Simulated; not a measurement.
# C4O8Rb4, r2SCAN: a self-consistent calculation at fixed positions

Program: an electronic-structure code (development build), plane waves with its own PAW datasets. The cell is strained, with displaced atoms. It was generated, and needn't be a real material.

## Input

Lengths are in Å, energies in eV and positions fractional. Keys for the starting density, mixing and convergence are left out.

```yaml
crystal:
  lattice:
    - [11.663735, 0.104853, -0.003431]
    - [0.058472, 6.450466, 0.014277]
    - [-0.001101, 0.008215, 3.598646]
  atoms:
    - { symbol: C, position: [0.442269, 0.053092, 0.98341] }
    - { symbol: C, position: [0.557098, 0.938949, 0.984766] }
    - { symbol: C, position: [0.941436, 0.440074, 0.995306] }
    - { symbol: C, position: [0.057317, 0.563294, 0.002233] }
    - { symbol: O, position: [0.450193, 0.27465, 0.992157] }
    - { symbol: O, position: [0.549989, 0.745292, 0.985753] }
    - { symbol: O, position: [0.94833, 0.252685, 0.996668] }
    - { symbol: O, position: [0.045931, 0.760832, 0.987909] }
    - { symbol: O, position: [0.347525, 0.975297, 0.026184] }
    - { symbol: O, position: [0.653016, 0.023953, 0.007293] }
    - { symbol: O, position: [0.844468, 0.529753, 0.984712] }
    - { symbol: O, position: [0.152518, 0.464757, 0.000649] }
    - { symbol: Rb, position: [0.344241, 0.583593, 0.496527] }
    - { symbol: Rb, position: [0.656883, 0.402883, 0.511466] }
    - { symbol: Rb, position: [0.847395, 0.905944, 0.501047] }
    - { symbol: Rb, position: [0.150913, 0.091884, 0.516239] }
kpoints:
  mp_grid: { grid: [2, 3, 5], shift: [0.0, 0.0, 0.0] }
magnetization:
  spin_polarized: false
scf:
  occupations: { method: fermi_dirac, width: 0.0112 }
  lower_state_search: "off"
hamiltonian:
  pseudopotentials: { kind: paw }
  xc: r2scan
basis:
  ecutwfc: 500
```

## Result

- Free energy: -18671.9717 eV per cell, -1166.9982 eV per atom (its zero depends on the PAW datasets)
- Energy extrapolated to zero smearing: -18671.9717 eV per cell
- Valence electrons: 100
- k-points at the start of the run: 16
- Spin: not polarised

Electrons near each atom are the smooth valence density's integral over a sphere (radii in Å: C 1.06, O 0.95, Rb 1.40). The spheres may overlap, only waves up to 11 Å⁻¹ are summed, and the values aren't ionic charges.

| Atom | Electrons |
|---|---|
| C 1 | 5.16 |
| C 2 | 5.66 |
| C 3 | 5.78 |
| C 4 | 5.43 |
| O 5 | 5.73 |
| O 6 | 5.97 |
| O 7 | 6.05 |
| O 8 | 5.93 |
| O 9 | 6.00 |
| O 10 | 5.98 |
| O 11 | 5.98 |
| O 12 | 5.95 |
| Rb 13 | 7.46 |
| Rb 14 | 7.46 |
| Rb 15 | 7.46 |
| Rb 16 | 7.46 |

Long-wave Fourier components of the smooth valence density, as the integral over the cell of the density times exp(-iG·r), in electrons:

| h k l | d, Å | Re | Im |
|---|---|---|---|
| 1 0 0 | 11.662 | 0.29 | 0.41 |
| 0 1 0 | 6.450 | -0.79 | -0.38 |
| 2 0 0 | 5.831 | 10.3 | 0.32 |
| 1 1 0 | 5.688 | -9.87 | 0.29 |
| 1 -1 0 | 5.601 | -8.80 | 0.09 |
| 2 1 0 | 4.365 | -0.50 | -0.49 |
| 2 -1 0 | 4.287 | 0.86 | -1.50 |
| 3 0 0 | 3.887 | 0.26 | -0.27 |
| 0 0 1 | 3.599 | 29.6 | 1.94 |
| 1 0 -1 | 3.439 | 0.72 | -0.15 |
| 1 0 1 | 3.438 | -1.09 | 0.64 |
| 3 1 0 | 3.356 | -1.05 | 0.37 |
| 3 -1 0 | 3.303 | 0.19 | 0.18 |
| 0 2 0 | 3.225 | 12.8 | 2.77 |

This state isn't known to be the ground state.
